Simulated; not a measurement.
# Se16La12F, r2SCAN: a self-consistent calculation at fixed positions

Program: an electronic-structure code (development build), plane waves with its own PAW datasets. The cell is a crystal's, with a point defect. It was generated, and needn't be a real material.

## Input

Lengths are in Å, energies in eV and positions fractional. Keys for the starting density, mixing and convergence are left out.

```yaml
crystal:
  lattice:
    - [-9.068807, 0.039153, 9.030639]
    - [4.551371, -4.569567, 4.512711]
    - [4.552352, 4.610681, 4.552844]
  atoms:
    - { symbol: Se, position: [0.014164, 0.994983, 0.163158] }
    - { symbol: Se, position: [0.492797, 0.470602, 0.659492] }
    - { symbol: Se, position: [0.435318, 0.064298, 0.429452] }
    - { symbol: Se, position: [0.916963, 0.557607, 0.93741] }
    - { symbol: Se, position: [0.072487, 0.568745, 0.438053] }
    - { symbol: Se, position: [0.558658, 0.081976, 0.914342] }
    - { symbol: Se, position: [0.228729, 0.111439, 0.75076] }
    - { symbol: Se, position: [0.746852, 0.580739, 0.239897] }
    - { symbol: Se, position: [0.170518, 0.353804, 0.149885] }
    - { symbol: Se, position: [0.675302, 0.842515, 0.651024] }
    - { symbol: Se, position: [0.01101, 0.022602, 0.631314] }
    - { symbol: Se, position: [0.496147, 0.469481, 0.18206] }
    - { symbol: Se, position: [0.242576, 0.60886, 0.74557] }
    - { symbol: Se, position: [0.759008, 0.113965, 0.253654] }
    - { symbol: Se, position: [0.340334, 0.841675, 0.18219] }
    - { symbol: Se, position: [0.830386, 0.296144, 0.677522] }
    - { symbol: La, position: [0.447324, 0.824757, 0.819489] }
    - { symbol: La, position: [0.950533, 0.300344, 0.270964] }
    - { symbol: La, position: [0.383443, 0.235109, 0.004542] }
    - { symbol: La, position: [0.874229, 0.748106, 0.48293] }
    - { symbol: La, position: [0.32258, 0.43043, 0.41027] }
    - { symbol: La, position: [0.811731, 0.972794, 0.922624] }
    - { symbol: La, position: [0.131089, 0.741583, 0.989572] }
    - { symbol: La, position: [0.616444, 0.260482, 0.481746] }
    - { symbol: La, position: [0.179857, 0.977992, 0.41458] }
    - { symbol: La, position: [0.69262, 0.443302, 0.96683] }
    - { symbol: La, position: [0.078701, 0.328584, 0.811074] }
    - { symbol: La, position: [0.552479, 0.840816, 0.329813] }
    - { symbol: F, position: [0.682416, 0.588992, 0.560458] }
kpoints:
  mp_grid: { grid: [2, 3, 3], shift: [0.5, 0.5, 0.0] }
magnetization:
  spin_polarized: false
scf:
  occupations: { method: fermi_dirac }
  lower_state_search: "off"
hamiltonian:
  pseudopotentials: { kind: paw }
  xc: r2scan
basis:
  ecutwfc: 500
```

## Result

- Free energy: -163695.9347 eV per cell, -5644.6874 eV per atom (its zero depends on the PAW datasets)
- Energy extrapolated to zero smearing: -163695.7224 eV per cell
- Valence electrons: 395
- k-points at the start of the run: 9
- Spin: not polarised

Electrons near each atom are the smooth valence density's integral over a sphere (radii in Å: Se 1.40, La 1.40, F 0.96). The spheres may overlap, only waves up to 11 Å⁻¹ are summed, and the values aren't ionic charges.

| Atom | Electrons |
|---|---|
| Se 1 | 15.21 |
| Se 2 | 15.16 |
| Se 3 | 15.34 |
| Se 4 | 15.19 |
| Se 5 | 15.13 |
| Se 6 | 15.25 |
| Se 7 | 15.21 |
| Se 8 | 15.17 |
| Se 9 | 15.27 |
| Se 10 | 15.16 |
| Se 11 | 15.17 |
| Se 12 | 15.25 |
| Se 13 | 15.14 |
| Se 14 | 15.22 |
| Se 15 | 15.19 |
| Se 16 | 15.17 |
| La 17 | 8.14 |
| La 18 | 8.23 |
| La 19 | 8.23 |
| La 20 | 8.09 |
| La 21 | 8.18 |
| La 22 | 8.17 |
| La 23 | 8.15 |
| La 24 | 8.21 |
| La 25 | 8.19 |
| La 26 | 8.16 |
| La 27 | 8.24 |
| La 28 | 8.23 |
| F 29 | 6.73 |

Long-wave Fourier components of the smooth valence density, as the integral over the cell of the density times exp(-iG·r), in electrons:

| h k l | d, Å | Re | Im |
|---|---|---|---|
| 1 0 0 | 12.798 | -2.87 | 2.61 |
| 0 0 1 | 7.492 | -8.22 | -4.34 |
| 0 1 0 | 7.447 | -2.51 | -14.4 |
| 1 0 1 | 6.473 | 6.80 | -6.30 |
| 1 0 -1 | 6.458 | 4.31 | -9.91 |
| 1 -1 0 | 6.457 | -1.31 | -3.05 |
| 0 1 1 | 6.424 | -3.94 | -4.87 |
| 1 1 0 | 6.416 | -2.63 | -6.65 |
| 2 0 0 | 6.399 | 5.53 | -9.98 |
| 1 -1 -1 | 5.751 | -5.53 | -2.41 |
| 1 1 1 | 5.731 | -5.44 | -3.37 |
| 2 0 1 | 4.872 | 6.28 | 2.93 |
| 2 -1 0 | 4.871 | 7.53 | 10.7 |
| 2 0 -1 | 4.860 | -11.4 | 14.8 |

This state isn't known to be the ground state.
